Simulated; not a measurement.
# La4Ir4Si4, PBE: a self-consistent calculation at fixed positions

Program: an electronic-structure code (development build), plane waves with its own PAW datasets. The cell is strained, with displaced atoms. It was generated, and needn't be a real material.

## Input

Lengths are in Å, energies in eV and positions fractional. Keys for the starting density, mixing and convergence are left out.

```yaml
crystal:
  lattice:
    - [6.510458, 0.023183, 0.013223]
    - [0.023183, 6.503078, -0.011598]
    - [0.013223, -0.011598, 6.495082]
  atoms:
    - { symbol: La, position: [0.166844, 0.15832, 0.089058] }
    - { symbol: La, position: [0.355664, 0.87347, 0.661826] }
    - { symbol: La, position: [0.61868, 0.336602, 0.858119] }
    - { symbol: La, position: [0.878329, 0.632553, 0.343098] }
    - { symbol: Ir, position: [0.397592, 0.402833, 0.407011] }
    - { symbol: Ir, position: [0.098527, 0.588657, 0.927832] }
    - { symbol: Ir, position: [0.94391, 0.097516, 0.529342] }
    - { symbol: Ir, position: [0.617245, 0.933451, 0.056459] }
    - { symbol: Si, position: [0.855759, 0.842503, 0.846472] }
    - { symbol: Si, position: [0.664865, 0.16432, 0.350513] }
    - { symbol: Si, position: [0.370365, 0.652504, 0.181306] }
    - { symbol: Si, position: [0.164164, 0.324491, 0.645844] }
kpoints:
  mp_grid: { grid: [3, 3, 3], shift: [0.0, 0.5, 0.5] }
magnetization:
  spin_polarized: false
scf:
  occupations: { method: fermi_dirac }
  lower_state_search: "off"
hamiltonian:
  pseudopotentials: { kind: paw }
  xc: pbe
basis:
  ecutwfc: 420
```

## Result

- Free energy: -75294.3944 eV per cell, -6274.5329 eV per atom (its zero depends on the PAW datasets)
- Energy extrapolated to zero smearing: -75294.3079 eV per cell
- Valence electrons: 128
- k-points at the start of the run: 14
- Spin: not polarised

Electrons near each atom are the smooth valence density's integral over a sphere (radii in Å: La 1.40, Ir 1.40, Si 1.40). The spheres may overlap, only waves up to 11 Å⁻¹ are summed, and the values aren't ionic charges.

| Atom | Electrons |
|---|---|
| La 1 | 8.24 |
| La 2 | 8.20 |
| La 3 | 8.20 |
| La 4 | 8.15 |
| Ir 5 | 16.34 |
| Ir 6 | 16.10 |
| Ir 7 | 16.23 |
| Ir 8 | 16.25 |
| Si 9 | 3.89 |
| Si 10 | 3.88 |
| Si 11 | 3.73 |
| Si 12 | 4.07 |

Long-wave Fourier components of the smooth valence density, as its integral over the cell times exp(-iG·r), in electrons:

| h k l | d, Å | Re | Im |
|---|---|---|---|
| 1 0 0 | 6.510 | 1.92 | -4.77 |
| 0 1 0 | 6.503 | 1.57 | -5.65 |
| 0 0 1 | 6.495 | 3.07 | -2.24 |
| 1 1 0 | 4.617 | -2.87 | 19.4 |
| 1 0 1 | 4.607 | -0.42 | 9.91 |
| 0 1 -1 | 4.604 | 3.05 | 13.8 |
| 1 0 -1 | 4.589 | -6.77 | -5.62 |
| 0 1 1 | 4.587 | -1.61 | 18.7 |
| 1 -1 0 | 4.585 | 1.89 | 14.2 |
| 1 1 1 | 3.764 | -20.4 | 15.0 |
| 1 1 -1 | 3.763 | -28.9 | -1.86 |
| 1 -1 1 | 3.755 | -21.6 | -13.2 |
| 1 -1 -1 | 3.736 | -26.3 | 13.9 |
| 2 0 0 | 3.255 | 11.3 | -2.81 |

This state isn't known to be the ground state.
